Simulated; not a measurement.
# Ba2Cd2Sb2F2, RPBE with spin-orbit coupling: a self-consistent calculation at fixed positions

Program: an electronic-structure code (development build), plane waves with its own PAW datasets. The cell is strained, with displaced atoms. It was generated, and needn't be a real material.

## Input

Lengths are in Å, energies in eV and positions fractional. Keys for the starting density, mixing and convergence are left out.

```yaml
crystal:
  lattice:
    - [4.777992, -0.185086, 0.077332]
    - [-0.185086, 4.455224, 0.09321]
    - [0.164486, 0.19826, 9.674526]
  atoms:
    - { symbol: Ba, position: [0.271726, 0.202265, 0.382004] }
    - { symbol: Ba, position: [0.777041, 0.804035, 0.612521] }
    - { symbol: Cd, position: [0.185731, 0.755836, 0.013943] }
    - { symbol: Cd, position: [0.685107, 0.233645, 0.985976] }
    - { symbol: Sb, position: [0.255971, 0.233662, 0.803235] }
    - { symbol: Sb, position: [0.754001, 0.742507, 0.220556] }
    - { symbol: F, position: [0.248108, 0.781087, 0.507656] }
    - { symbol: F, position: [0.708629, 0.236392, 0.512087] }
kpoints:
  mp_grid: { grid: [4, 4, 2], shift: [0.5, 0.0, 0.5] }
magnetization:
  noncollinear: true
  spin_orbit: true
scf:
  occupations: { method: gaussian, width: 0.0653 }
hamiltonian:
  pseudopotentials: { kind: paw_fr }
  xc: rpbe
basis:
  ecutwfc: 420
```

## Result

- Free energy: -43077.2112 eV per cell, -5384.6514 eV per atom (its zero depends on the PAW datasets)
- Energy extrapolated to zero smearing: -43077.2112 eV per cell
- Valence electrons: 104
- k-points at the start of the run: 16
- Spin: spinor wavefunctions, with every site's spin moment under 0.01 μB

Electrons near each atom are the smooth valence density's integral over a sphere (radii in Å: Ba 1.40, Cd 1.40, Sb 1.40, F 0.96). The spheres may overlap, only waves up to 11 Å⁻¹ are summed, and the values aren't ionic charges.

| Atom | Electrons |
|---|---|
| Ba 1 | 7.50 |
| Ba 2 | 7.51 |
| Cd 3 | 18.67 |
| Cd 4 | 18.66 |
| Sb 5 | 13.18 |
| Sb 6 | 13.16 |
| F 7 | 6.78 |
| F 8 | 6.78 |

Long-wave Fourier components of the smooth valence density, as its integral over the cell times exp(-iG·r), in electrons:

| h k l | d, Å | Re | Im |
|---|---|---|---|
| 0 0 1 | 9.664 | 18.5 | 0.06 |
| 0 0 2 | 4.832 | 26.7 | 1.59 |
| 1 0 0 | 4.764 | -1.59 | -0.25 |
| 0 1 0 | 4.442 | 8.36 | -0.03 |
| 1 0 1 | 4.335 | 13.1 | -2.35 |
| 1 0 -1 | 4.214 | -10.5 | -0.75 |
| 0 1 1 | 4.104 | 15.7 | 0.37 |
| 0 1 -1 | 3.971 | -19.0 | -3.31 |
| 1 0 2 | 3.455 | 12.5 | -4.88 |
| 1 -1 0 | 3.389 | -10.9 | -15.9 |
| 0 1 2 | 3.343 | 25.6 | -0.56 |
| 1 0 -2 | 3.333 | -14.6 | 1.89 |
| 0 0 3 | 3.221 | 7.43 | 5.35 |
| 1 -1 -1 | 3.206 | -14.6 | -6.73 |

This state isn't known to be the ground state.
